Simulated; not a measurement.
# LuInAu, PBE: a self-consistent calculation at fixed positions

Program: an electronic-structure code (development build), plane waves with its own PAW datasets. The cell is a known structure type with other elements put in, at an estimated volume. It was generated, and needn't be a real material.

## Input

Lengths are in Å, energies in eV and positions fractional. Keys for the starting density, mixing and convergence are left out.

```yaml
crystal:
  lattice:
    - [0.0, 3.186053, 3.186053]
    - [3.186053, 0.0, 3.186053]
    - [3.186053, 3.186053, 0.0]
  atoms:
    - { symbol: Lu, position: [0.5, 0.5, 0.5] }
    - { symbol: In, position: [0.0, 0.0, 0.0] }
    - { symbol: Au, position: [0.25, 0.25, 0.25] }
kpoints:
  mp_grid: { grid: [5, 5, 5], shift: [0.0, 0.0, 0.0] }
magnetization:
  spin_polarized: false
scf:
  occupations: { method: methfessel_paxton, width: 0.0562 }
  lower_state_search: "off"
hamiltonian:
  pseudopotentials: { kind: paw }
  xc: pbe
basis:
  ecutwfc: 420
```

## Result

- Free energy: -33480.9703 eV per cell, -11160.3234 eV per atom (its zero depends on the PAW datasets)
- Energy extrapolated to zero smearing: -33480.9705 eV per cell
- Valence electrons: 57
- k-points at the start of the run: 10
- Spin: not polarised

Electrons near each atom are the smooth valence density's integral over a sphere (radii in Å: Lu 1.40, In 1.40, Au 1.40). The spheres may overlap, only waves up to 11 Å⁻¹ are summed, and the values aren't ionic charges.

| Atom | Electrons |
|---|---|
| Lu 1 | 23.03 |
| In 2 | 11.73 |
| Au 3 | 18.21 |

Long-wave Fourier components of the smooth valence density, as the integral over the cell of the density times exp(-iG·r), in electrons:

| h k l | d, Å | Re | Im |
|---|---|---|---|
| 0 0 1 | 3.679 | -10.2 | -13.6 |
| 0 1 0 | 3.679 | -10.2 | -13.6 |
| 1 0 0 | 3.679 | -10.2 | -13.6 |
| 1 1 1 | 3.679 | -10.2 | 13.6 |
| 0 1 1 | 3.186 | 13.4 | 0.00 |
| 1 0 1 | 3.186 | 13.4 | 0.00 |
| 1 1 0 | 3.186 | 13.4 | 0.00 |
| 0 1 -1 | 2.253 | 28.0 | 0.00 |
| 1 0 -1 | 2.253 | 28.0 | 0.00 |
| 1 1 2 | 2.253 | 28.0 | 0.00 |
| 1 2 1 | 2.253 | 28.0 | 0.00 |
| 1 -1 0 | 2.253 | 28.0 | 0.00 |
| 2 1 1 | 2.253 | 28.0 | 0.00 |
| 0 1 2 | 1.921 | -7.61 | 6.43 |

This state isn't known to be the ground state.
